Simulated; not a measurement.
# CInI3, r2SCAN: a self-consistent calculation at fixed positions

Program: an electronic-structure code (development build), plane waves with its own PAW datasets. The cell is a known structure type with other elements put in, then strained and with its atoms displaced. It was generated, and needn't be a real material.

## Input

Lengths are in Å, energies in eV and positions fractional. Keys for the starting density, mixing and convergence are left out.

```yaml
crystal:
  lattice:
    - [5.205447, 0.213639, -0.19502]
    - [0.213639, 5.337442, -0.004598]
    - [-0.19502, -0.004598, 5.482627]
  atoms:
    - { symbol: C, position: [0.979023, 0.966898, 0.947553] }
    - { symbol: In, position: [0.468531, 0.520274, 0.50817] }
    - { symbol: I, position: [0.02699, 0.546055, 0.538396] }
    - { symbol: I, position: [0.456428, 0.008589, 0.47569] }
    - { symbol: I, position: [0.510316, 0.452588, 0.995994] }
kpoints:
  mp_grid: { grid: [4, 4, 4], shift: [0.5, 0.5, 0.0] }
magnetization:
  spin_polarized: false
scf:
  occupations: { method: fermi_dirac, width: 0.06 }
  lower_state_search: "off"
hamiltonian:
  pseudopotentials: { kind: paw }
  xc: r2scan
basis:
  ecutwfc: 500
```

## Result

- Free energy: -28437.8445 eV per cell, -5687.5689 eV per atom (its zero depends on the PAW datasets)
- Energy extrapolated to zero smearing: -28437.8019 eV per cell
- Valence electrons: 68
- k-points at the start of the run: 32
- Spin: not polarised

Electrons near each atom are the smooth valence density's integral over a sphere (radii in Å: C 1.06, In 1.40, I 1.40). The spheres may overlap, only waves up to 11 Å⁻¹ are summed, and the values aren't ionic charges.

| Atom | Electrons |
|---|---|
| C 1 | 2.85 |
| In 2 | 11.89 |
| I 3 | 15.34 |
| I 4 | 15.22 |
| I 5 | 15.17 |

Long-wave Fourier components of the smooth valence density, as its integral over the cell times exp(-iG·r), in electrons:

| h k l | d, Å | Re | Im |
|---|---|---|---|
| 0 0 1 | 5.471 | -21.0 | 3.19 |
| 0 1 0 | 5.324 | -20.0 | 1.14 |
| 1 0 0 | 5.183 | -20.6 | -6.85 |
| 1 0 -1 | 3.908 | -0.90 | 3.44 |
| 1 1 0 | 3.874 | 0.48 | 7.07 |
| 0 1 1 | 3.821 | -1.94 | -11.3 |
| 0 1 -1 | 3.811 | 0.03 | -2.35 |
| 1 0 1 | 3.633 | -0.93 | 12.4 |
| 1 -1 0 | 3.572 | -1.03 | -6.61 |
| 1 1 -1 | 3.243 | 26.1 | -0.38 |
| 1 1 1 | 3.086 | 21.5 | 0.90 |
| 1 -1 -1 | 3.065 | 24.2 | -2.20 |
| 1 -1 1 | 2.922 | 22.7 | -1.43 |
| 0 0 2 | 2.736 | 34.8 | -0.65 |

This state isn't known to be the ground state.
